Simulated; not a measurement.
# B3NaBa4N6, PBE: a self-consistent calculation at fixed positions

Program: an electronic-structure code (development build), plane waves with its own PAW datasets. The cell matches entry 8103444 of the Crystallography Open Database, at 1.029 times its volume per atom.

## Input

Lengths are in Å, energies in eV and positions fractional. Keys for the starting density, mixing and convergence are left out.

```yaml
crystal:
  lattice:
    - [-3.996703, 3.996703, 3.996703]
    - [3.996703, -3.996703, 3.996703]
    - [3.996703, 3.996703, -3.996703]
  atoms:
    - { symbol: B, position: [0.0, 0.5, 0.5] }
    - { symbol: B, position: [0.5, 0.0, 0.5] }
    - { symbol: B, position: [0.5, 0.5, 0.0] }
    - { symbol: Na, position: [0.0, 0.0, 0.0] }
    - { symbol: Ba, position: [0.5, 0.5, 0.5] }
    - { symbol: Ba, position: [0.5, 0.0, 0.0] }
    - { symbol: Ba, position: [0.0, 0.0, 0.5] }
    - { symbol: Ba, position: [0.0, 0.5, 0.0] }
    - { symbol: "N", position: [0.0, 0.3311, 0.3311] }
    - { symbol: "N", position: [0.3311, 0.0, 0.3311] }
    - { symbol: "N", position: [0.0, 0.6689, 0.6689] }
    - { symbol: "N", position: [0.6689, 0.0, 0.6689] }
    - { symbol: "N", position: [0.3311, 0.3311, 0.0] }
    - { symbol: "N", position: [0.6689, 0.6689, 0.0] }
kpoints:
  mp_grid: { grid: [3, 3, 3], shift: [0.0, 0.0, 0.0] }
magnetization:
  spin_polarized: false
scf:
  occupations: { method: fermi_dirac }
  lower_state_search: "off"
hamiltonian:
  pseudopotentials: { kind: paw }
  xc: pbe
basis:
  ecutwfc: 420
```

## Result

- Free energy: -28070.1215 eV per cell, -2005.0087 eV per atom (its zero depends on the PAW datasets)
- Energy extrapolated to zero smearing: -28070.1215 eV per cell
- Valence electrons: 88
- k-points at the start of the run: 4
- Spin: not polarised

Electrons near each atom are the smooth valence density's integral over a sphere (radii in Å: B 1.15, Na 1.40, Ba 1.40, N 1.02). The spheres may overlap, only waves up to 11 Å⁻¹ are summed, and the values aren't ionic charges.

| Atom | Electrons |
|---|---|
| B 1 | 4.35 |
| B 2 | 4.35 |
| B 3 | 4.35 |
| Na 4 | 8.30 |
| Ba 5 | 7.38 |
| Ba 6 | 7.38 |
| Ba 7 | 7.38 |
| Ba 8 | 7.38 |
| N 9 | 5.04 |
| N 10 | 5.04 |
| N 11 | 5.04 |
| N 12 | 5.04 |
| N 13 | 5.04 |
| N 14 | 5.04 |

Long-wave Fourier components of the smooth valence density, as its integral over the cell times exp(-iG·r), in electrons:

| h k l | d, Å | Re | Im |
|---|---|---|---|
| 1 0 -1 | 5.652 | 5.99 | 0.00 |
| 1 -1 0 | 5.652 | 5.99 | 0.00 |
| 0 0 1 | 5.652 | 5.99 | 0.00 |
| 0 1 0 | 5.652 | 5.99 | 0.00 |
| 0 1 -1 | 5.652 | 5.99 | 0.00 |
| 1 0 0 | 5.652 | 5.99 | 0.00 |
| 1 -1 -1 | 3.997 | 4.41 | 0.00 |
| 1 1 -1 | 3.997 | 4.41 | 0.00 |
| 1 -1 1 | 3.997 | 4.41 | 0.00 |
| 1 0 -2 | 3.263 | -6.04 | 0.00 |
| 1 -2 0 | 3.263 | -6.04 | 0.00 |
| 2 -1 -1 | 3.263 | -6.04 | 0.00 |
| 0 1 1 | 3.263 | -6.04 | 0.00 |
| 0 1 -2 | 3.263 | -6.04 | 0.00 |

This state isn't known to be the ground state.
